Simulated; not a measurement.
# Ho2Cs2Se6Zn2, r2SCAN: a self-consistent calculation at fixed positions

Program: an electronic-structure code (development build), plane waves with its own PAW datasets. The cell is a slab in vacuum. It was generated, and needn't be a real material.

## Input

Lengths are in Å, energies in eV and positions fractional. Keys for the starting density, mixing and convergence are left out.

```yaml
crystal:
  lattice:
    - [8.054258, 0.0, 0.0]
    - [1.012831, -11.629146, 0.0]
    - [0.0, 0.0, 13.164702]
  atoms:
    - { symbol: Ho, position: [0.991667, 0.969413, 0.092263] }
    - { symbol: Ho, position: [0.910679, 0.411274, 0.20516] }
    - { symbol: Cs, position: [0.49335, 0.738012, 0.061505] }
    - { symbol: Cs, position: [0.444225, 0.205976, 0.067206] }
    - { symbol: Se, position: [0.149675, 0.843395, 0.229683] }
    - { symbol: Se, position: [0.637821, 0.309453, 0.282586] }
    - { symbol: Se, position: [0.688634, 0.963761, 0.184915] }
    - { symbol: Se, position: [0.180611, 0.520163, 0.111749] }
    - { symbol: Se, position: [0.771801, 0.625534, 0.26945] }
    - { symbol: Se, position: [0.033217, 0.170801, 0.139326] }
    - { symbol: Zn, position: [0.010322, 0.691194, 0.142476] }
    - { symbol: Zn, position: [0.834306, 0.127731, 0.279499] }
kpoints:
  mp_grid: { grid: [3, 2, 1], shift: [0.5, 0.0, 0.0] }
magnetization:
  spin_polarized: false
scf:
  occupations: { method: fermi_dirac }
  lower_state_search: standard
hamiltonian:
  pseudopotentials: { kind: paw }
  xc: r2scan
basis:
  ecutwfc: 500
```

## Result

- Free energy: -73557.5324 eV per cell, -6129.7944 eV per atom (its zero depends on the PAW datasets)
- Energy extrapolated to zero smearing: -73557.1518 eV per cell
- Valence electrons: 180
- k-points at the start of the run: 4
- Spin: not polarised

Electrons near each atom are the smooth valence density's integral over a sphere (radii in Å: Ho 1.40, Cs 1.40, Se 1.40, Zn 1.40). The spheres may overlap, only waves up to 11 Å⁻¹ are summed, and the values aren't ionic charges.

| Atom | Electrons |
|---|---|
| Ho 1 | 19.09 |
| Ho 2 | 18.78 |
| Cs 3 | 6.68 |
| Cs 4 | 6.68 |
| Se 5 | 15.01 |
| Se 6 | 14.96 |
| Se 7 | 14.96 |
| Se 8 | 15.01 |
| Se 9 | 14.89 |
| Se 10 | 15.20 |
| Zn 11 | 11.16 |
| Zn 12 | 11.00 |

Long-wave Fourier components of the smooth valence density, as its integral over the cell times exp(-iG·r), in electrons:

| h k l | d, Å | Re | Im |
|---|---|---|---|
| 0 0 1 | 13.165 | 67.9 | -141 |
| 0 1 0 | 11.629 | 7.04 | -2.59 |
| 0 1 1 | 8.716 | 7.24 | 4.32 |
| 0 1 -1 | 8.716 | 15.2 | 7.62 |
| 1 0 0 | 8.024 | 54.6 | 28.8 |
| 1 1 0 | 6.890 | 22.2 | 8.34 |
| 1 0 1 | 6.851 | 61.6 | -58.9 |
| 1 0 -1 | 6.851 | -4.77 | 31.7 |
| 0 0 2 | 6.582 | -63.9 | -78.2 |
| 1 -1 0 | 6.352 | -10.8 | -2.27 |
| 1 1 1 | 6.104 | 4.88 | -7.03 |
| 1 1 -1 | 6.104 | -0.57 | 28.2 |
| 0 2 0 | 5.815 | 7.53 | -0.06 |
| 0 1 2 | 5.728 | 16.2 | -6.56 |

This state isn't known to be the ground state.
